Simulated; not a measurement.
# SmCd, PBE: a self-consistent calculation at fixed positions

Program: an electronic-structure code (development build), plane waves with its own PAW datasets. The cell matches entry 1524567 of the Crystallography Open Database, at 1.072 times its volume per atom.

## Input

Lengths are in Å, energies in eV and positions fractional. Keys for the starting density, mixing and convergence are left out.

```yaml
crystal:
  lattice:
    - [3.859471, 0.0, 0.0]
    - [0.0, 3.859471, 0.0]
    - [0.0, 0.0, 3.859471]
  atoms:
    - { symbol: Sm, position: [0.5, 0.5, 0.5] }
    - { symbol: Cd, position: [0.0, 0.0, 0.0] }
kpoints:
  mp_grid: { grid: [5, 5, 5], shift: [0.0, 0.0, 0.0] }
magnetization:
  spin_polarized: false
scf:
  occupations: { method: fermi_dirac }
  lower_state_search: "off"
hamiltonian:
  pseudopotentials: { kind: paw }
  xc: pbe
basis:
  ecutwfc: 420
```

## Result

- Free energy: -16495.1466 eV per cell, -8247.5733 eV per atom (its zero depends on the PAW datasets)
- Energy extrapolated to zero smearing: -16494.7354 eV per cell
- Valence electrons: 36
- k-points at the start of the run: 10
- Spin: not polarised

Electrons near each atom are the smooth valence density's integral over a sphere (radii in Å: Sm 1.40, Cd 1.40). The spheres may overlap, only waves up to 11 Å⁻¹ are summed, and the values aren't ionic charges.

| Atom | Electrons |
|---|---|
| Sm 1 | 13.66 |
| Cd 2 | 18.79 |

Long-wave Fourier components of the smooth valence density, as its integral over the cell times exp(-iG·r), in electrons:

| h k l | d, Å | Re | Im |
|---|---|---|---|
| 0 0 1 | 3.860 | 4.93 | 0.00 |
| 0 1 0 | 3.860 | 4.93 | 0.00 |
| 1 0 0 | 3.860 | 4.93 | 0.00 |
| 0 1 1 | 2.729 | 20.4 | 0.00 |
| 0 1 -1 | 2.729 | 20.4 | 0.00 |
| 1 0 1 | 2.729 | 20.4 | 0.00 |
| 1 0 -1 | 2.729 | 20.4 | 0.00 |
| 1 1 0 | 2.729 | 20.4 | 0.00 |
| 1 -1 0 | 2.729 | 20.4 | 0.00 |
| 1 1 1 | 2.228 | 4.16 | 0.00 |
| 1 1 -1 | 2.228 | 4.16 | 0.00 |
| 1 -1 1 | 2.228 | 4.16 | 0.00 |
| 1 -1 -1 | 2.228 | 4.16 | 0.00 |
| 0 0 2 | 1.930 | 13.6 | 0.00 |

This state isn't known to be the ground state.
